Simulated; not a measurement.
# LiAlCu2, r2SCAN with spin-orbit coupling: a self-consistent calculation at fixed positions

Program: an electronic-structure code (development build), plane waves with its own PAW datasets. The cell is a known structure type with other elements put in, then strained and with its atoms displaced. It was generated, and needn't be a real material.

## Input

Lengths are in Å, energies in eV and positions fractional. Keys for the starting density, mixing and convergence are left out.

```yaml
crystal:
  lattice:
    - [0.025153, 2.909188, 2.868462]
    - [2.838757, -0.005846, 2.899461]
    - [2.85315, 2.95458, -0.020239]
  atoms:
    - { symbol: Li, position: [0.786506, 0.790914, 0.708506] }
    - { symbol: Al, position: [0.217558, 0.320003, 0.225928] }
    - { symbol: Cu, position: [0.509982, 0.505311, 0.546967], spin: 1, spin_axis: [0.69464, 0.71934, -0.00493] }
    - { symbol: Cu, position: [0.966697, 0.966329, 0.028417], spin: 1, spin_axis: [0.69464, 0.71934, -0.00493] }
kpoints:
  mp_grid: { grid: [6, 5, 5], shift: [0.5, 0.0, 0.0] }
magnetization:
  noncollinear: true
  spin_orbit: true
scf:
  occupations: { method: fermi_dirac, width: 0.0367 }
hamiltonian:
  pseudopotentials: { kind: paw_fr }
  xc: r2scan
basis:
  ecutwfc: 500
```

## Result

- Free energy: -14004.5313 eV per cell, -3501.1328 eV per atom (its zero depends on the PAW datasets)
- Energy extrapolated to zero smearing: -14004.5280 eV per cell
- Valence electrons: 44
- k-points at the start of the run: 150
- Spin: spinor wavefunctions, with every site's spin moment under 0.01 μB

Electrons near each atom are the smooth valence density's integral over a sphere (radii in Å: Li 1.40, Al 1.40, Cu 1.40). The spheres may overlap, only waves up to 11 Å⁻¹ are summed, and the values aren't ionic charges.

| Atom | Electrons |
|---|---|
| Li 1 | 3.38 |
| Al 2 | 2.56 |
| Cu 3 | 18.81 |
| Cu 4 | 18.83 |

Long-wave Fourier components of the smooth valence density, as its integral over the cell times exp(-iG·r), in electrons:

| h k l | d, Å | Re | Im |
|---|---|---|---|
| 0 0 1 | 3.363 | 0.03 | 2.93 |
| 0 1 0 | 3.341 | -0.18 | 5.02 |
| 1 1 1 | 3.333 | 0.32 | 8.32 |
| 1 0 0 | 3.294 | 0.33 | 5.37 |
| 1 0 1 | 2.934 | 25.6 | -4.91 |
| 1 1 0 | 2.894 | 25.3 | 5.53 |
| 0 1 1 | 2.833 | 25.4 | -3.98 |
| 0 1 -1 | 2.079 | 23.2 | 6.81 |
| 1 1 2 | 2.052 | 21.9 | -6.55 |
| 2 1 1 | 2.042 | 22.0 | -0.68 |
| 1 2 1 | 2.028 | 21.9 | -0.32 |
| 1 -1 0 | 2.024 | 24.2 | -0.43 |
| 1 0 -1 | 2.021 | 22.8 | 6.26 |
| 1 0 2 | 1.776 | 2.45 | 3.23 |

This state isn't known to be the ground state.
